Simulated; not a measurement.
# F2Ce2ONAu, PBE: a self-consistent calculation at fixed positions

Program: an electronic-structure code (development build), plane waves with its own PAW datasets. The cell is a crystal's, with a point defect. It was generated, and needn't be a real material.

## Input

Lengths are in Å, energies in eV and positions fractional. Keys for the starting density, mixing and convergence are left out.

```yaml
crystal:
  lattice:
    - [0.040292, 3.98863, 0.10273]
    - [4.091232, 0.040292, -0.147366]
    - [2.315761, 1.840185, -6.903959]
  atoms:
    - { symbol: F, position: [0.727816, 0.257296, 0.509809] }
    - { symbol: F, position: [0.237552, 0.742246, 0.507137] }
    - { symbol: Ce, position: [0.339207, 0.358549, 0.276766] }
    - { symbol: Ce, position: [0.616496, 0.642321, 0.740973] }
    - { symbol: O, position: [0.502652, 0.010094, 0.995999] }
    - { symbol: "N", position: [0.988179, 0.487206, 0.00746] }
    - { symbol: Au, position: [0.985578, 0.972483, 0.018945] }
kpoints:
  mp_grid: { grid: [5, 5, 3], shift: [0.5, 0.5, 0.0] }
magnetization:
  spin_polarized: false
scf:
  occupations: { method: fermi_dirac }
  lower_state_search: "off"
hamiltonian:
  pseudopotentials: { kind: paw }
  xc: pbe
basis:
  ecutwfc: 420
```

## Result

- Free energy: -28873.5946 eV per cell, -4124.7992 eV per atom (its zero depends on the PAW datasets)
- Energy extrapolated to zero smearing: -28873.3141 eV per cell
- Valence electrons: 68
- k-points at the start of the run: 38
- Spin: not polarised

Electrons near each atom are the smooth valence density's integral over a sphere (radii in Å: F 0.96, Ce 1.40, O 0.95, N 1.02, Au 1.40). The spheres may overlap, only waves up to 11 Å⁻¹ are summed, and the values aren't ionic charges.

| Atom | Electrons |
|---|---|
| F 1 | 6.71 |
| F 2 | 6.71 |
| Ce 3 | 9.28 |
| Ce 4 | 9.27 |
| O 5 | 5.71 |
| N 6 | 4.86 |
| Au 7 | 18.42 |

Long-wave Fourier components of the smooth valence density, as its integral over the cell times exp(-iG·r), in electrons:

| h k l | d, Å | Re | Im |
|---|---|---|---|
| 0 0 1 | 6.861 | 12.0 | -1.30 |
| 0 1 1 | 3.994 | 6.39 | 0.94 |
| 1 0 0 | 3.881 | 4.30 | 0.45 |
| 0 1 0 | 3.837 | 5.94 | 1.79 |
| 1 0 1 | 3.774 | 4.40 | -1.08 |
| 0 0 2 | 3.431 | 21.7 | -3.17 |
| 0 1 2 | 3.163 | 20.2 | -1.66 |
| 1 0 -1 | 3.085 | 18.9 | 4.75 |
| 0 1 -1 | 2.941 | 19.8 | 2.90 |
| 1 0 2 | 2.929 | 17.1 | -1.73 |
| 1 1 1 | 2.884 | 1.47 | 1.59 |
| 1 -1 0 | 2.819 | 1.26 | -1.07 |
| 1 -1 -1 | 2.692 | 12.7 | 1.68 |
| 1 1 2 | 2.672 | 13.3 | 0.20 |

This state isn't known to be the ground state.
